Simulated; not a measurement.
# Fe2O6La2, r2SCAN: a self-consistent calculation at fixed positions

Program: an electronic-structure code (development build), plane waves with its own PAW datasets. The cell matches entry 1542144 of the Crystallography Open Database, at 0.987 times its volume per atom.

## Input

Lengths are in Å, energies in eV and positions fractional. Keys for the starting density, mixing and convergence are left out.

```yaml
crystal:
  lattice:
    - [3.87235772, 3.87235772, 0.0]
    - [0.0, 3.87235772, 3.87235772]
    - [3.87235772, 0.0, 3.87235772]
  atoms:
    - { symbol: Fe, position: [0.25, 0.25, 0.25] }
    - { symbol: Fe, position: [0.75, 0.75, 0.75] }
    - { symbol: O, position: [0.0, 0.5, 0.5] }
    - { symbol: O, position: [0.5, 0.0, 0.0] }
    - { symbol: O, position: [0.0, 0.5, 0.0] }
    - { symbol: O, position: [0.5, 0.0, 0.5] }
    - { symbol: O, position: [0.0, 0.0, 0.5] }
    - { symbol: O, position: [0.5, 0.5, 0.0] }
    - { symbol: La, position: [0.0, 0.0, 0.0] }
    - { symbol: La, position: [0.5, 0.5, 0.5] }
kpoints:
  mp_grid: { grid: [4, 4, 4], shift: [0.0, 0.0, 0.0] }
magnetization:
  spin_polarized: true
scf:
  occupations: { method: fermi_dirac, width: 0.1196 }
hamiltonian:
  pseudopotentials: { kind: paw }
  xc: r2scan
basis:
  ecutwfc: 500
```

## Result

- Free energy: -24924.2054 eV per cell, -2492.4205 eV per atom (its zero depends on the PAW datasets)
- Energy extrapolated to zero smearing: -24924.2036 eV per cell
- Valence electrons: 90
- k-points at the start of the run: 36 (the crystal's symmetry wasn't imposed)
- Spin: collinear
- Total spin moment of the cell: about 0.0 μB

Electrons near each atom are the smooth valence density's integral over a sphere (radii in Å: Fe 1.40, O 0.95, La 1.40). The spheres may overlap, only waves up to 11 Å⁻¹ are summed, and the values aren't ionic charges. The spin moments are the program's own, from other spheres that don't overlap.

| Atom | Electrons | Spin moment, μB |
|---|---|---|
| Fe 1 | 16.58 | 3.72 |
| Fe 2 | 16.58 | -3.72 |
| O 3 | 5.78 | 0.00 |
| O 4 | 5.78 | 0.00 |
| O 5 | 5.78 | 0.00 |
| O 6 | 5.78 | 0.00 |
| O 7 | 5.78 | 0.00 |
| O 8 | 5.78 | 0.00 |
| La 9 | 8.05 | 0.00 |
| La 10 | 8.05 | 0.00 |

Long-wave Fourier components of the smooth valence density, as the integral over the cell of the density times exp(-iG·r), in electrons:

| h k l | d, Å | Re | Im |
|---|---|---|---|
| 1 1 0 | 3.872 | -24.2 | 0.00 |
| 0 1 1 | 3.872 | -24.2 | 0.00 |
| 1 0 1 | 3.872 | -24.2 | 0.00 |
| 1 2 1 | 2.738 | 19.5 | 0.00 |
| 2 1 1 | 2.738 | 19.5 | 0.00 |
| 0 1 -1 | 2.738 | 19.5 | 0.00 |
| 1 0 -1 | 2.738 | 19.5 | 0.00 |
| 1 -1 0 | 2.738 | 19.5 | 0.00 |
| 1 1 2 | 2.738 | 19.5 | 0.00 |
| 0 2 0 | 2.236 | 6.88 | 0.00 |
| 2 0 0 | 2.236 | 6.88 | 0.00 |
| 0 0 2 | 2.236 | 6.88 | 0.00 |
| 2 2 2 | 2.236 | 6.88 | 0.00 |
| 2 2 0 | 1.936 | 36.1 | 0.00 |

This state isn't known to be the ground state.
